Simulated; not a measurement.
# Br2Ni2Co2, r2SCAN with spin-orbit coupling: a self-consistent calculation at fixed positions

Program: an electronic-structure code (development build), plane waves with its own PAW datasets. The cell is a known structure type with other elements put in, then strained and with its atoms displaced. It was generated, and needn't be a real material.

## Input

Lengths are in Å, energies in eV and positions fractional. Keys for the starting density, mixing and convergence are left out.

```yaml
crystal:
  lattice:
    - [2.085008, 3.670054, 0.049057]
    - [-2.077041, 3.665454, 0.055113]
    - [-0.007654, 0.076025, 5.318931]
  atoms:
    - { symbol: Br, position: [0.216422, 0.429758, 0.275347] }
    - { symbol: Br, position: [0.685406, 0.627282, 0.754649] }
    - { symbol: Ni, position: [0.385224, 0.320421, 0.782261] }
    - { symbol: Ni, position: [0.680496, 0.678006, 0.278209] }
    - { symbol: Co, position: [0.031923, 0.001091, 0.959981] }
    - { symbol: Co, position: [0.024834, 0.960792, 0.497144] }
kpoints:
  mp_grid: { grid: [5, 5, 4], shift: [0.0, 0.0, 0.0] }
magnetization:
  noncollinear: true
  spin_orbit: true
scf:
  occupations: { method: methfessel_paxton, width: 0.0289 }
hamiltonian:
  pseudopotentials: { kind: paw_fr }
  xc: r2scan
basis:
  ecutwfc: 500
```

## Result

- Free energy: -27519.4355 eV per cell, -4586.5726 eV per atom (its zero depends on the PAW datasets)
- Energy extrapolated to zero smearing: -27519.4354 eV per cell
- Valence electrons: 84
- k-points at the start of the run: 51
- Spin: spinor wavefunctions, with every site's spin moment under 0.01 μB

Electrons near each atom are the smooth valence density's integral over a sphere (radii in Å: Br 1.40, Ni 1.38, Co 1.39). The spheres may overlap, only waves up to 11 Å⁻¹ are summed, and the values aren't ionic charges.

| Atom | Electrons |
|---|---|
| Br 1 | 6.82 |
| Br 2 | 6.46 |
| Ni 3 | 17.88 |
| Ni 4 | 18.17 |
| Co 5 | 16.62 |
| Co 6 | 16.71 |

Long-wave Fourier components of the smooth valence density, as its integral over the cell times exp(-iG·r), in electrons:

| h k l | d, Å | Re | Im |
|---|---|---|---|
| 0 0 1 | 5.317 | -0.74 | 3.51 |
| 1 1 0 | 3.667 | 10.1 | 0.73 |
| 1 0 0 | 3.623 | 9.04 | -1.42 |
| 0 1 0 | 3.616 | 8.40 | 4.25 |
| 1 1 1 | 3.060 | -17.6 | 8.83 |
| 0 1 1 | 3.014 | 21.3 | -3.98 |
| 1 0 1 | 3.010 | 14.8 | -7.17 |
| 1 1 -1 | 2.979 | 18.3 | -7.86 |
| 1 0 -1 | 2.978 | -18.1 | -0.78 |
| 0 1 -1 | 2.967 | -20.8 | -11.2 |
| 0 0 2 | 2.659 | -5.88 | 16.5 |
| 1 1 2 | 2.182 | 29.3 | -1.20 |
| 0 1 2 | 2.159 | 30.2 | 3.36 |
| 1 0 2 | 2.155 | 31.9 | -5.80 |

A later search on this cell and these settings reached a state 222 meV per atom lower, so the state above isn't the ground state.
